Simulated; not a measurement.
# Si2Pt2Lu, PBE: a self-consistent calculation at fixed positions

Program: an electronic-structure code (development build), plane waves with its own PAW datasets. The cell is a known structure type with other elements put in, then strained and with its atoms displaced. It was generated, and needn't be a real material.

## Input

Lengths are in Å, energies in eV and positions fractional. Keys for the starting density, mixing and convergence are left out.

```yaml
crystal:
  lattice:
    - [0.00286, 4.123818, -0.19307]
    - [4.218777, 0.00286, -0.021398]
    - [2.136833, 2.298064, -4.881063]
  atoms:
    - { symbol: Si, position: [0.430743, 0.408929, 0.194043] }
    - { symbol: Si, position: [0.709214, 0.659057, 0.692027] }
    - { symbol: Pt, position: [0.75703, 0.193211, 0.508303] }
    - { symbol: Pt, position: [0.255777, 0.784897, 0.500296] }
    - { symbol: Lu, position: [0.938802, 0.955266, 0.049959] }
kpoints:
  mp_grid: { grid: [5, 5, 4], shift: [0.0, 0.5, 0.5] }
magnetization:
  spin_polarized: false
scf:
  occupations: { method: fermi_dirac }
  lower_state_search: "off"
hamiltonian:
  pseudopotentials: { kind: paw }
  xc: pbe
basis:
  ecutwfc: 420
```

## Result

- Free energy: -41051.7220 eV per cell, -8210.3444 eV per atom (its zero depends on the PAW datasets)
- Energy extrapolated to zero smearing: -41051.6885 eV per cell
- Valence electrons: 69
- k-points at the start of the run: 50
- Spin: not polarised

Electrons near each atom are the smooth valence density's integral over a sphere (radii in Å: Si 1.40, Pt 1.40, Lu 1.40). The spheres may overlap, only waves up to 11 Å⁻¹ are summed, and the values aren't ionic charges.

| Atom | Electrons |
|---|---|
| Si 1 | 3.71 |
| Si 2 | 5.16 |
| Pt 3 | 17.47 |
| Pt 4 | 17.58 |
| Lu 5 | 22.92 |

Long-wave Fourier components of the smooth valence density, as its integral over the cell times exp(-iG·r), in electrons:

| h k l | d, Å | Re | Im |
|---|---|---|---|
| 0 0 1 | 4.757 | -9.13 | -5.68 |
| 1 0 1 | 3.911 | 15.8 | 1.71 |
| 0 1 1 | 3.872 | 9.98 | -1.30 |
| 0 1 0 | 3.842 | 23.5 | 6.50 |
| 1 0 0 | 3.648 | 15.7 | 8.10 |
| 1 1 1 | 2.945 | -2.85 | 5.11 |
| 1 -1 0 | 2.943 | -1.48 | 3.52 |
| 1 0 2 | 2.636 | 17.3 | -3.72 |
| 1 1 2 | 2.593 | 33.8 | 0.24 |
| 1 -1 1 | 2.574 | 32.7 | -5.61 |
| 0 1 2 | 2.548 | 19.5 | -4.78 |
| 0 1 -1 | 2.522 | 7.76 | 7.60 |
| 1 -1 -1 | 2.437 | 30.0 | 4.72 |
| 1 1 0 | 2.423 | 27.9 | 9.76 |

This state isn't known to be the ground state.
